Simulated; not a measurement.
# Tb2Sb2, r2SCAN +U: a self-consistent calculation at fixed positions

Program: an electronic-structure code (development build), plane waves with its own PAW datasets. The cell is a known structure type with other elements put in, at an estimated volume. It was generated, and needn't be a real material.

## Input

Lengths are in Å, energies in eV and positions fractional. Keys for the starting density, mixing and convergence are left out.

```yaml
crystal:
  lattice:
    - [3.04959459, 3.04959459, 0.0]
    - [-3.04959459, 3.04959459, 0.0]
    - [0.0, 0.0, 6.09918918]
  atoms:
    - { symbol: Tb, position: [0.0, 0.0, 0.0], spin: 6.0 }
    - { symbol: Tb, position: [0.5, 0.5, 0.5], spin: -6.0 }
    - { symbol: Sb, position: [0.0, 0.0, 0.5] }
    - { symbol: Sb, position: [0.5, 0.5, 0.0] }
kpoints:
  mp_grid: { grid: [4, 4, 3], shift: [0.5, 0.5, 0.0] }
magnetization:
  spin_polarized: true
scf:
  occupations: { method: fermi_dirac, width: 0.0181 }
hamiltonian:
  pseudopotentials: { kind: paw }
  xc: r2scan
  hubbard:
    sites: [{ species: Tb, l: f, u_eff: 6.24 }]
    projectors: all-electron-ortho-atomic
basis:
  ecutwfc: 500
```

## Result

- Free energy: -32916.8933 eV per cell, -8229.2233 eV per atom (its zero depends on the PAW datasets)
- Energy extrapolated to zero smearing: -32916.8912 eV per cell
- Valence electrons: 68
- k-points at the start of the run: 6
- Spin: collinear
- Total spin moment of the cell: about 0.0 μB

Electrons near each atom are the smooth valence density's integral over a sphere (radii in Å: Tb 1.40, Sb 1.40). The spheres may overlap, only waves up to 11 Å⁻¹ are summed, and the values aren't ionic charges. The spin moments are the program's own, from other spheres that don't overlap.

| Atom | Electrons | Spin moment, μB |
|---|---|---|
| Tb 1 | 16.67 | 6.08 |
| Tb 2 | 16.67 | -6.08 |
| Sb 3 | 13.38 | 0.03 |
| Sb 4 | 13.38 | -0.03 |

Long-wave Fourier components of the smooth valence density, as its integral over the cell times exp(-iG·r), in electrons:

| h k l | d, Å | Re | Im |
|---|---|---|---|
| 0 1 1 | 3.521 | 5.34 | 0.00 |
| 0 1 -1 | 3.521 | 5.34 | 0.00 |
| 1 0 1 | 3.521 | 5.34 | 0.00 |
| 1 0 -1 | 3.521 | 5.34 | 0.00 |
| 0 0 2 | 3.050 | 41.2 | 0.00 |
| 1 1 0 | 3.050 | 41.2 | 0.00 |
| 1 -1 0 | 3.050 | 41.2 | 0.00 |
| 2 0 0 | 2.156 | 29.4 | 0.00 |
| 0 2 0 | 2.156 | 29.4 | 0.00 |
| 1 1 2 | 2.156 | 29.4 | 0.00 |
| 1 1 -2 | 2.156 | 29.4 | 0.00 |
| 1 -1 2 | 2.156 | 29.4 | 0.00 |
| 1 -1 -2 | 2.156 | 29.4 | 0.00 |
| 1 -2 1 | 1.839 | 3.12 | 0.00 |

This state isn't known to be the ground state. An open f shell has many self-consistent states, and a run often ends in a higher one.
